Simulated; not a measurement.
# Cr2Ni2O8, PBE +U: a self-consistent calculation at fixed positions

Program: an electronic-structure code (development build), plane waves with its own PAW datasets. The cell is a known structure type with other elements put in, at an estimated volume. It was generated, and needn't be a real material.

## Input

Lengths are in Å, energies in eV and positions fractional. Keys for the starting density, mixing and convergence are left out.

```yaml
crystal:
  lattice:
    - [0.0, 3.63925522, 0.0]
    - [5.88697433, -1.81962761, 0.0]
    - [1.91139092, 0.0, -6.02547733]
  atoms:
    - { symbol: Cr, position: [0.1947, 0.3894, 0.1998], spin: 3.0 }
    - { symbol: Cr, position: [0.8053, 0.6106, 0.8002], spin: -3.0 }
    - { symbol: Ni, position: [0.1026, 0.2052, 0.7678], spin: 2.0 }
    - { symbol: Ni, position: [0.8974, 0.7948, 0.2322], spin: -2.0 }
    - { symbol: O, position: [0.263, 0.526, 0.857] }
    - { symbol: O, position: [0.737, 0.474, 0.143] }
    - { symbol: O, position: [0.36, 0.72, 0.202] }
    - { symbol: O, position: [0.64, 0.28, 0.798] }
    - { symbol: O, position: [0.059, 0.118, 0.133] }
    - { symbol: O, position: [0.941, 0.882, 0.867] }
    - { symbol: O, position: [0.137, 0.274, 0.488] }
    - { symbol: O, position: [0.863, 0.726, 0.512] }
kpoints:
  mp_grid: { grid: [5, 3, 3], shift: [0.5, 0.5, 0.5] }
magnetization:
  spin_polarized: true
scf:
  occupations: { method: fermi_dirac }
hamiltonian:
  pseudopotentials: { kind: paw }
  xc: pbe
  hubbard:
    projectors: all-electron-ortho-atomic
    sites:
      - { species: Cr, l: d, u: 4.81, j: 0.8 }
      - { species: Ni, l: d, u: 6.77, j: 0.47 }
basis:
  ecutwfc: 420
```

## Result

- Free energy: -22954.9025 eV per cell, -1912.9085 eV per atom (its zero depends on the PAW datasets)
- Energy extrapolated to zero smearing: -22954.8217 eV per cell
- Valence electrons: 112
- k-points at the start of the run: 23
- Spin: collinear
- Total spin moment of the cell: about -4.0 μB

Electrons near each atom are the smooth valence density's integral over a sphere (radii in Å: Cr 1.40, Ni 1.38, O 0.95). The spheres may overlap, only waves up to 11 Å⁻¹ are summed, and the values aren't ionic charges. The spin moments are the program's own, from other spheres that don't overlap.

| Atom | Electrons | Spin moment, μB |
|---|---|---|
| Cr 1 | 15.12 | -1.59 |
| Cr 2 | 15.12 | -1.59 |
| Ni 3 | 18.89 | -1.24 |
| Ni 4 | 18.89 | -1.24 |
| O 5 | 5.77 | 0.16 |
| O 6 | 5.77 | 0.16 |
| O 7 | 5.64 | 0.37 |
| O 8 | 5.64 | 0.37 |
| O 9 | 5.67 | 0.37 |
| O 10 | 5.67 | 0.37 |
| O 11 | 5.71 | 0.40 |
| O 12 | 5.71 | 0.40 |

Long-wave Fourier components of the smooth valence density, as the integral over the cell of the density times exp(-iG·r), in electrons:

| h k l | d, Å | Re | Im |
|---|---|---|---|
| 0 0 1 | 6.026 | 17.9 | 0.00 |
| 0 1 0 | 5.611 | -15.9 | 0.00 |
| 0 1 1 | 4.914 | 13.8 | 0.00 |
| 0 1 -1 | 3.599 | -21.6 | 0.00 |
| 1 0 0 | 3.462 | 37.7 | 0.00 |
| 1 -1 0 | 3.462 | 37.7 | 0.00 |
| 1 0 1 | 3.130 | -1.18 | 0.00 |
| 1 -1 -1 | 3.130 | -1.18 | 0.00 |
| 0 1 2 | 3.069 | 3.24 | 0.00 |
| 0 0 2 | 3.013 | -42.4 | 0.00 |
| 0 2 1 | 2.901 | 33.6 | 0.00 |
| 1 0 -1 | 2.888 | 4.64 | 0.00 |
| 1 -1 1 | 2.888 | 4.64 | 0.00 |
| 0 2 0 | 2.806 | -25.9 | 0.00 |

This state isn't known to be the ground state.
